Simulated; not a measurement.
# S2Te2Gd2, r2SCAN: a self-consistent calculation at fixed positions

Program: an electronic-structure code (development build), plane waves with its own PAW datasets. The cell is a known structure type with other elements put in, at an estimated volume. It was generated, and needn't be a real material.

## Input

Lengths are in Å, energies in eV and positions fractional. Keys for the starting density, mixing and convergence are left out.

```yaml
crystal:
  lattice:
    - [4.242485, 0.0, 0.0]
    - [0.0, 4.242485, 0.0]
    - [0.0, 0.0, 7.591541]
  atoms:
    - { symbol: S, position: [0.25, 0.25, 0.645] }
    - { symbol: S, position: [0.75, 0.75, 0.355] }
    - { symbol: Te, position: [0.75, 0.25, 0.0] }
    - { symbol: Te, position: [0.25, 0.75, 0.0] }
    - { symbol: Gd, position: [0.25, 0.25, 0.2295] }
    - { symbol: Gd, position: [0.75, 0.75, 0.7705] }
kpoints:
  mp_grid: { grid: [4, 4, 3], shift: [0.0, 0.0, 0.5] }
magnetization:
  spin_polarized: false
scf:
  occupations: { method: fermi_dirac }
  lower_state_search: standard
hamiltonian:
  pseudopotentials: { kind: paw }
  xc: r2scan
total_charge: 1
basis:
  ecutwfc: 500
```

## Result

- Free energy: -34493.4177 eV per cell, -5748.9029 eV per atom (its zero depends on the PAW datasets)
- Energy extrapolated to zero smearing: -34493.2718 eV per cell
- Valence electrons: 79
- k-points at the start of the run: 26 (the crystal's symmetry wasn't imposed)
- Spin: not polarised

Electrons near each atom are the smooth valence density's integral over a sphere (radii in Å: S 1.32, Te 1.40, Gd 1.40). The spheres may overlap, only waves up to 11 Å⁻¹ are summed, and the values aren't ionic charges.

| Atom | Electrons |
|---|---|
| S 1 | 5.07 |
| S 2 | 5.07 |
| Te 3 | 14.43 |
| Te 4 | 14.43 |
| Gd 5 | 15.97 |
| Gd 6 | 15.97 |

Long-wave Fourier components of the smooth valence density, as its integral over the cell times exp(-iG·r), in electrons:

| h k l | d, Å | Re | Im |
|---|---|---|---|
| 0 0 1 | 7.591 | 26.5 | 0.00 |
| 0 0 2 | 3.796 | -3.53 | 0.00 |
| 0 1 1 | 3.703 | -18.7 | 0.00 |
| 0 1 -1 | 3.703 | 18.7 | 0.00 |
| 1 0 1 | 3.703 | -18.7 | 0.00 |
| 1 0 -1 | 3.703 | 18.7 | 0.00 |
| 1 1 0 | 3.000 | -7.27 | 0.00 |
| 1 -1 0 | 3.000 | 7.27 | 0.00 |
| 0 1 2 | 2.829 | -9.84 | 0.00 |
| 0 1 -2 | 2.829 | 9.84 | 0.00 |
| 1 0 2 | 2.829 | -9.78 | 0.00 |
| 1 0 -2 | 2.829 | 9.85 | 0.00 |
| 1 1 1 | 2.790 | 17.7 | 0.00 |
| 1 1 -1 | 2.790 | 17.7 | 0.00 |

This state isn't known to be the ground state.
